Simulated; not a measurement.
# Ni3Tl3As3, r2SCAN: a self-consistent calculation at fixed positions

Program: an electronic-structure code (development build), plane waves with its own PAW datasets. The cell is a known structure type with other elements put in, at an estimated volume. It was generated, and needn't be a real material.

## Input

Lengths are in Å, energies in eV and positions fractional. Keys for the starting density, mixing and convergence are left out.

```yaml
crystal:
  lattice:
    - [3.68715, 6.386331, 0.0]
    - [-3.68715, 6.386331, 0.0]
    - [0.0, 0.0, 3.684318]
  atoms:
    - { symbol: Ni, position: [0.0, 0.0, 0.5] }
    - { symbol: Tl, position: [0.245, 0.755, 0.0] }
    - { symbol: Tl, position: [0.755, 0.0, 0.0] }
    - { symbol: Tl, position: [0.0, 0.245, 0.0] }
    - { symbol: As, position: [0.585, 0.415, 0.5] }
    - { symbol: As, position: [0.415, 0.0, 0.5] }
    - { symbol: As, position: [0.0, 0.585, 0.5] }
    - { symbol: Ni, position: [0.3333, 0.3334, 0.0] }
    - { symbol: Ni, position: [0.6667, 0.6666, 0.0] }
kpoints:
  mp_grid: { grid: [3, 3, 5], shift: [0.0, 0.0, 0.5] }
magnetization:
  spin_polarized: false
scf:
  occupations: { method: fermi_dirac }
  lower_state_search: "off"
hamiltonian:
  pseudopotentials: { kind: paw }
  xc: r2scan
basis:
  ecutwfc: 500
```

## Result

- Free energy: -66501.3185 eV per cell, -7389.0354 eV per atom (its zero depends on the PAW datasets)
- Energy extrapolated to zero smearing: -66501.2203 eV per cell
- Valence electrons: 138
- k-points at the start of the run: 12
- Spin: not polarised

Electrons near each atom are the smooth valence density's integral over a sphere (radii in Å: Ni 1.38, Tl 1.40, As 1.40). The spheres may overlap, only waves up to 11 Å⁻¹ are summed, and the values aren't ionic charges.

| Atom | Electrons |
|---|---|
| Ni 1 | 17.77 |
| Tl 2 | 11.39 |
| Tl 3 | 11.39 |
| Tl 4 | 11.39 |
| As 5 | 13.76 |
| As 6 | 13.76 |
| As 7 | 13.76 |
| Ni 8 | 17.24 |
| Ni 9 | 17.24 |

Long-wave Fourier components of the smooth valence density, as its integral over the cell times exp(-iG·r), in electrons:

| h k l | d, Å | Re | Im |
|---|---|---|---|
| 0 1 0 | 6.386 | 2.02 | 0.00 |
| 1 0 0 | 6.386 | 2.04 | 0.00 |
| 1 1 0 | 6.386 | 2.04 | 0.00 |
| 1 -1 0 | 3.687 | 22.7 | -5.20 |
| 1 2 0 | 3.687 | 22.7 | -5.20 |
| 2 1 0 | 3.687 | 22.7 | 5.20 |
| 0 0 1 | 3.684 | 5.99 | 0.00 |
| 0 2 0 | 3.193 | 13.2 | 0.00 |
| 2 0 0 | 3.193 | 13.1 | 0.00 |
| 2 2 0 | 3.193 | 13.1 | 0.00 |
| 0 1 1 | 3.191 | -12.7 | 0.00 |
| 0 1 -1 | 3.191 | -12.7 | 0.00 |
| 1 0 1 | 3.191 | -12.7 | 0.00 |
| 1 0 -1 | 3.191 | -12.7 | 0.00 |

This state isn't known to be the ground state.
